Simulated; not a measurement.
# O8Fe4Mn2, PBE +U: a self-consistent calculation at fixed positions

Program: an electronic-structure code (development build), plane waves with its own PAW datasets. The cell matches entry 1528316 of the Crystallography Open Database, at 1.038 times its volume per atom.

## Input

Lengths are in Å, energies in eV and positions fractional. Keys for the starting density, mixing and convergence are left out.

```yaml
crystal:
  lattice:
    - [0.0, 4.30269905, 4.30269905]
    - [4.30269905, 0.0, 4.30269905]
    - [4.30269905, 4.30269905, 0.0]
  atoms:
    - { symbol: O, position: [0.2639, 0.2639, 0.2639] }
    - { symbol: O, position: [0.2917, 0.7361, 0.7361] }
    - { symbol: O, position: [0.2639, 0.2639, 0.7083] }
    - { symbol: O, position: [0.7361, 0.2917, 0.7361] }
    - { symbol: O, position: [0.7083, 0.2639, 0.2639] }
    - { symbol: O, position: [0.7361, 0.7361, 0.7361] }
    - { symbol: O, position: [0.2639, 0.7083, 0.2639] }
    - { symbol: O, position: [0.7361, 0.7361, 0.2917] }
    - { symbol: Fe, position: [0.5, 0.5, 0.5], spin: 4.0 }
    - { symbol: Fe, position: [0.0, 0.5, 0.5], spin: 4.0 }
    - { symbol: Fe, position: [0.5, 0.5, 0.0], spin: 4.0 }
    - { symbol: Fe, position: [0.5, 0.0, 0.5], spin: 4.0 }
    - { symbol: Mn, position: [0.125, 0.125, 0.125], spin: -4.5 }
    - { symbol: Mn, position: [0.875, 0.875, 0.875], spin: -4.5 }
kpoints:
  mp_grid: { grid: [4, 4, 4], shift: [0.0, 0.0, 0.0] }
magnetization:
  spin_polarized: true
scf:
  occupations: { method: fermi_dirac }
  lower_state_search: "off"
hamiltonian:
  pseudopotentials: { kind: paw }
  xc: pbe
  hubbard:
    projectors: all-electron-ortho-atomic
    sites: [{ species: Fe, l: d, u: 1.85, j: 0.75 }]
basis:
  ecutwfc: 420
```

## Result

- Free energy: -30255.4197 eV per cell, -2161.1014 eV per atom (its zero depends on the PAW datasets)
- Energy extrapolated to zero smearing: -30255.3881 eV per cell
- Valence electrons: 142
- k-points at the start of the run: 8
- Spin: collinear
- Total spin moment of the cell: about 10.0 μB

Electrons near each atom are the smooth valence density's integral over a sphere (radii in Å: O 0.95, Fe 1.40, Mn 1.40). The spheres may overlap, only waves up to 11 Å⁻¹ are summed, and the values aren't ionic charges. The spin moments are the program's own, from other spheres that don't overlap.

| Atom | Electrons | Spin moment, μB |
|---|---|---|
| O 1 | 5.70 | 0.26 |
| O 2 | 5.70 | 0.26 |
| O 3 | 5.70 | 0.26 |
| O 4 | 5.70 | 0.26 |
| O 5 | 5.70 | 0.26 |
| O 6 | 5.70 | 0.26 |
| O 7 | 5.70 | 0.26 |
| O 8 | 5.70 | 0.26 |
| Fe 9 | 15.75 | 3.77 |
| Fe 10 | 15.75 | 3.77 |
| Fe 11 | 15.75 | 3.77 |
| Fe 12 | 15.75 | 3.77 |
| Mn 13 | 14.24 | -3.72 |
| Mn 14 | 14.24 | -3.72 |

Long-wave Fourier components of the smooth valence density, as its integral over the cell times exp(-iG·r), in electrons:

| h k l | d, Å | Re | Im |
|---|---|---|---|
| 0 0 1 | 4.968 | -15.1 | 0.00 |
| 0 1 0 | 4.968 | -15.1 | 0.00 |
| 1 0 0 | 4.968 | -15.1 | 0.00 |
| 1 1 1 | 4.968 | 15.1 | 0.00 |
| 0 1 -1 | 3.042 | 21.8 | 0.00 |
| 1 0 -1 | 3.042 | 21.8 | 0.00 |
| 1 1 2 | 3.042 | -21.8 | 0.00 |
| 1 2 1 | 3.042 | -21.8 | 0.00 |
| 1 -1 0 | 3.042 | 21.8 | 0.00 |
| 2 1 1 | 3.042 | -21.8 | 0.00 |
| 0 1 2 | 2.595 | -32.4 | 0.00 |
| 0 2 1 | 2.595 | -32.4 | 0.00 |
| 1 0 2 | 2.595 | -32.4 | 0.00 |
| 1 1 -1 | 2.595 | 32.4 | 0.00 |

This state isn't known to be the ground state.
